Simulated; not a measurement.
# GeIn2, r2SCAN: a self-consistent calculation at fixed positions

Program: an electronic-structure code (development build), plane waves with its own PAW datasets. The cell is a known structure type with other elements put in, then strained and with its atoms displaced. It was generated, and needn't be a real material.

## Input

Lengths are in Å, energies in eV and positions fractional. Keys for the starting density, mixing and convergence are left out.

```yaml
crystal:
  lattice:
    - [-0.015903, 3.555671, 3.431456]
    - [3.583382, -0.017933, 3.433486]
    - [3.538478, 3.512797, 0.026971]
  atoms:
    - { symbol: Ge, position: [0.096301, 0.924031, 0.982186] }
    - { symbol: In, position: [0.207775, 0.317797, 0.26426] }
    - { symbol: In, position: [0.753422, 0.805137, 0.726712] }
kpoints:
  mp_grid: { grid: [5, 5, 5], shift: [0.5, 0.0, 0.5] }
magnetization:
  spin_polarized: false
scf:
  occupations: { method: gaussian, width: 0.0337 }
  lower_state_search: "off"
hamiltonian:
  pseudopotentials: { kind: paw }
  xc: r2scan
basis:
  ecutwfc: 500
```

## Result

- Free energy: -15525.5890 eV per cell, -5175.1963 eV per atom (its zero depends on the PAW datasets)
- Energy extrapolated to zero smearing: -15525.5885 eV per cell
- Valence electrons: 40
- k-points at the start of the run: 63
- Spin: not polarised

Electrons near each atom are the smooth valence density's integral over a sphere (radii in Å: Ge 1.40, In 1.40). The spheres may overlap, only waves up to 11 Å⁻¹ are summed, and the values aren't ionic charges.

| Atom | Electrons |
|---|---|
| Ge 1 | 12.88 |
| In 2 | 11.43 |
| In 3 | 11.37 |

Long-wave Fourier components of the smooth valence density, as its integral over the cell times exp(-iG·r), in electrons:

| h k l | d, Å | Re | Im |
|---|---|---|---|
| 0 1 0 | 4.075 | 9.31 | 5.46 |
| 1 0 0 | 4.072 | 11.9 | -6.09 |
| 1 1 1 | 4.050 | 11.5 | -0.23 |
| 0 0 1 | 4.008 | 8.90 | 1.19 |
| 0 1 1 | 3.568 | -7.17 | 11.8 |
| 1 0 1 | 3.543 | -7.69 | -7.54 |
| 1 1 0 | 3.419 | -5.77 | 3.02 |
| 1 -1 0 | 2.536 | 15.1 | -1.52 |
| 1 1 2 | 2.493 | 20.7 | -1.74 |
| 1 2 1 | 2.479 | 17.8 | -3.47 |
| 2 1 1 | 2.469 | 19.2 | -6.34 |
| 1 0 -1 | 2.458 | 18.3 | -4.44 |
| 0 1 -1 | 2.451 | 19.1 | -1.91 |
| 0 2 1 | 2.155 | 5.16 | 5.34 |

This state isn't known to be the ground state.
